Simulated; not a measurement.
# Hf2Pd, PBE: a self-consistent calculation at fixed positions

Program: an electronic-structure code (development build), plane waves with its own PAW datasets. The cell is a known structure type with other elements put in, then strained and with its atoms displaced. It was generated, and needn't be a real material.

## Input

Lengths are in Å, energies in eV and positions fractional. Keys for the starting density, mixing and convergence are left out.

```yaml
crystal:
  lattice:
    - [-0.010798, 3.149608, 0.00316]
    - [3.15989, -0.010798, 0.056631]
    - [1.472834, 1.56373, -5.650871]
  atoms:
    - { symbol: Hf, position: [0.277605, 0.374461, 0.310214] }
    - { symbol: Hf, position: [0.712489, 0.706985, 0.656987] }
    - { symbol: Pd, position: [0.008943, 0.011959, 0.007194] }
kpoints:
  mp_grid: { grid: [6, 6, 3], shift: [0.0, 0.5, 0.0] }
magnetization:
  spin_polarized: false
scf:
  occupations: { method: fermi_dirac }
  lower_state_search: "off"
hamiltonian:
  pseudopotentials: { kind: paw }
  xc: pbe
basis:
  ecutwfc: 420
```

## Result

- Free energy: -38416.5483 eV per cell, -12805.5161 eV per atom (its zero depends on the PAW datasets)
- Energy extrapolated to zero smearing: -38416.5083 eV per cell
- Valence electrons: 70
- k-points at the start of the run: 54
- Spin: not polarised

Electrons near each atom are the smooth valence density's integral over a sphere (radii in Å: Hf 1.40, Pd 1.40). The spheres may overlap, only waves up to 11 Å⁻¹ are summed, and the values aren't ionic charges.

| Atom | Electrons |
|---|---|
| Hf 1 | 24.19 |
| Hf 2 | 24.09 |
| Pd 3 | 17.44 |

Long-wave Fourier components of the smooth valence density, as its integral over the cell times exp(-iG·r), in electrons:

| h k l | d, Å | Re | Im |
|---|---|---|---|
| 0 0 1 | 5.678 | -5.34 | -2.91 |
| 0 1 0 | 3.071 | -5.29 | 3.58 |
| 1 0 0 | 3.037 | 4.67 | -0.91 |
| 1 0 1 | 3.033 | -15.1 | -4.83 |
| 0 1 1 | 3.015 | -6.75 | 1.44 |
| 0 0 2 | 2.839 | -7.51 | -4.92 |
| 0 1 -1 | 2.469 | 37.7 | -10.8 |
| 1 0 -1 | 2.424 | 37.7 | -2.14 |
| 1 0 2 | 2.418 | 35.7 | 4.98 |
| 0 1 2 | 2.383 | 38.0 | -2.97 |
| 1 -1 0 | 2.238 | 33.5 | 7.51 |
| 1 1 1 | 2.223 | 33.6 | -4.59 |
| 1 -1 1 | 2.099 | 4.18 | -1.74 |
| 1 1 0 | 2.089 | -10.7 | 3.18 |

This state isn't known to be the ground state.
